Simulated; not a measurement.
# Br6Cs2, r2SCAN: a self-consistent calculation at fixed positions

Program: an electronic-structure code (development build), plane waves with its own PAW datasets. The cell is a known structure type with other elements put in, at an estimated volume. It was generated, and needn't be a real material.

## Input

Lengths are in Å, energies in eV and positions fractional. Keys for the starting density, mixing and convergence are left out.

```yaml
crystal:
  lattice:
    - [8.135569, 0.0, 0.0]
    - [-4.067785, 7.04561, 0.0]
    - [0.0, 0.0, 4.644173]
  atoms:
    - { symbol: Br, position: [0.3877, 0.3019, 0.25] }
    - { symbol: Br, position: [0.0858, 0.3877, 0.75] }
    - { symbol: Br, position: [0.6981, 0.0858, 0.25] }
    - { symbol: Br, position: [0.6123, 0.6981, 0.75] }
    - { symbol: Br, position: [0.9142, 0.6123, 0.25] }
    - { symbol: Br, position: [0.3019, 0.9142, 0.75] }
    - { symbol: Cs, position: [0.3333, 0.6667, 0.25] }
    - { symbol: Cs, position: [0.6666, 0.3333, 0.75] }
kpoints:
  mp_grid: { grid: [3, 3, 4], shift: [0.0, 0.0, 0.0] }
magnetization:
  spin_polarized: false
scf:
  occupations: { method: cold, width: 0.0347 }
  lower_state_search: "off"
hamiltonian:
  pseudopotentials: { kind: paw }
  xc: r2scan
basis:
  ecutwfc: 500
```

## Result

- Free energy: -28131.2521 eV per cell, -3516.4065 eV per atom (its zero depends on the PAW datasets)
- Energy extrapolated to zero smearing: -28131.2539 eV per cell
- Valence electrons: 60
- k-points at the start of the run: 15
- Spin: not polarised

Electrons near each atom are the smooth valence density's integral over a sphere (radii in Å: Br 1.40, Cs 1.40). The spheres may overlap, only waves up to 11 Å⁻¹ are summed, and the values aren't ionic charges.

| Atom | Electrons |
|---|---|
| Br 1 | 5.93 |
| Br 2 | 5.93 |
| Br 3 | 5.93 |
| Br 4 | 5.93 |
| Br 5 | 5.93 |
| Br 6 | 5.93 |
| Cs 7 | 6.77 |
| Cs 8 | 6.77 |

Long-wave Fourier components of the smooth valence density, as its integral over the cell times exp(-iG·r), in electrons:

| h k l | d, Å | Re | Im |
|---|---|---|---|
| 0 1 0 | 7.046 | -9.75 | 0.00 |
| 1 -1 0 | 7.046 | -9.76 | 0.00 |
| 1 0 0 | 7.046 | -9.76 | 0.00 |
| 1 -2 0 | 4.068 | -0.25 | 0.00 |
| 1 1 0 | 4.068 | -0.25 | 0.00 |
| 2 -1 0 | 4.068 | -0.25 | 0.01 |
| 0 1 1 | 3.878 | 1.12 | 0.00 |
| 0 1 -1 | 3.878 | -1.12 | 0.00 |
| 1 -1 1 | 3.878 | 1.12 | 0.00 |
| 1 -1 -1 | 3.878 | -1.12 | 0.00 |
| 1 0 1 | 3.878 | -1.12 | 0.00 |
| 1 0 -1 | 3.878 | 1.12 | 0.00 |
| 0 2 0 | 3.523 | -5.06 | 0.00 |
| 2 -2 0 | 3.523 | -5.05 | 0.00 |

This state isn't known to be the ground state.
